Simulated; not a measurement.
# In2AsKO4, r2SCANh: a self-consistent calculation at fixed positions

Program: an electronic-structure code (development build), plane waves with its own PAW datasets. The cell is a known structure type with other elements put in, at an estimated volume. It was generated, and needn't be a real material.

## Input

Lengths are in Å, energies in eV and positions fractional. Keys for the starting density, mixing and convergence are left out.

```yaml
crystal:
  lattice:
    - [-3.028048, 3.028048, 3.632447]
    - [3.028048, -3.028048, 3.632447]
    - [3.028048, 3.028048, -3.632447]
  atoms:
    - { symbol: In, position: [0.25, 0.75, 0.5] }
    - { symbol: In, position: [0.75, 0.25, 0.5] }
    - { symbol: As, position: [0.0, 0.0, 0.0] }
    - { symbol: K, position: [0.5, 0.5, 0.0] }
    - { symbol: O, position: [0.0315, 0.6965, 0.0] }
    - { symbol: O, position: [0.3035, 0.3035, 0.335] }
    - { symbol: O, position: [0.6965, 0.0315, 0.0] }
    - { symbol: O, position: [0.9685, 0.9685, 0.665] }
kpoints:
  mp_grid: { grid: [2, 2, 3], shift: [0, 0, 0] }
magnetization:
  spin_polarized: false
scf:
  occupations: { method: gaussian, width: 0.2793 }
hamiltonian:
  pseudopotentials: { kind: paw }
  xc: r2scanh
basis:
  ecutwfc: 500
```

## Result

The hybrid ran on the mesh above. Its free energy and density were then corrected to a 4×4×4 mesh, by adding the change that an r2SCAN run showed between the two meshes.

- Free energy: -19902.4900 eV per cell, -2487.8112 eV per atom (its zero depends on the PAW datasets)
- Valence electrons: 74
- k-points at the start of the run: 6
- Spin: not polarised

Electrons near each atom are the smooth valence density's integral over a sphere (radii in Å: In 1.40, As 1.40, K 1.40, O 0.95). The spheres may overlap, only waves up to 11 Å⁻¹ are summed, and the values aren't ionic charges.

| Atom | Electrons |
|---|---|
| In 1 | 11.37 |
| In 2 | 11.37 |
| As 3 | 16.13 |
| K 4 | 7.85 |
| O 5 | 5.75 |
| O 6 | 5.75 |
| O 7 | 5.75 |
| O 8 | 5.75 |

Long-wave Fourier components of the smooth valence density, as its integral over the cell times exp(-iG·r), in electrons:

| h k l | d, Å | Re | Im |
|---|---|---|---|
| 0 1 0 | 4.652 | 12.4 | 0.00 |
| 0 1 -1 | 4.652 | 12.4 | 0.00 |
| 1 0 0 | 4.652 | 12.4 | 0.00 |
| 1 0 -1 | 4.652 | 12.4 | 0.00 |
| 0 0 1 | 4.282 | 4.02 | 0.00 |
| 1 -1 0 | 4.282 | 4.02 | 0.00 |
| 1 1 -1 | 3.632 | -3.35 | 0.00 |
| 1 -1 1 | 3.028 | 21.0 | 0.00 |
| 1 -1 -1 | 3.028 | 21.0 | 0.00 |
| 0 2 -1 | 2.770 | 27.4 | -12.8 |
| 1 1 0 | 2.770 | 27.4 | 12.8 |
| 1 1 -2 | 2.770 | 27.4 | 12.8 |
| 2 0 -1 | 2.770 | 27.4 | -12.8 |
| 0 1 1 | 2.538 | 1.86 | 9.06 |

This state isn't known to be the ground state.
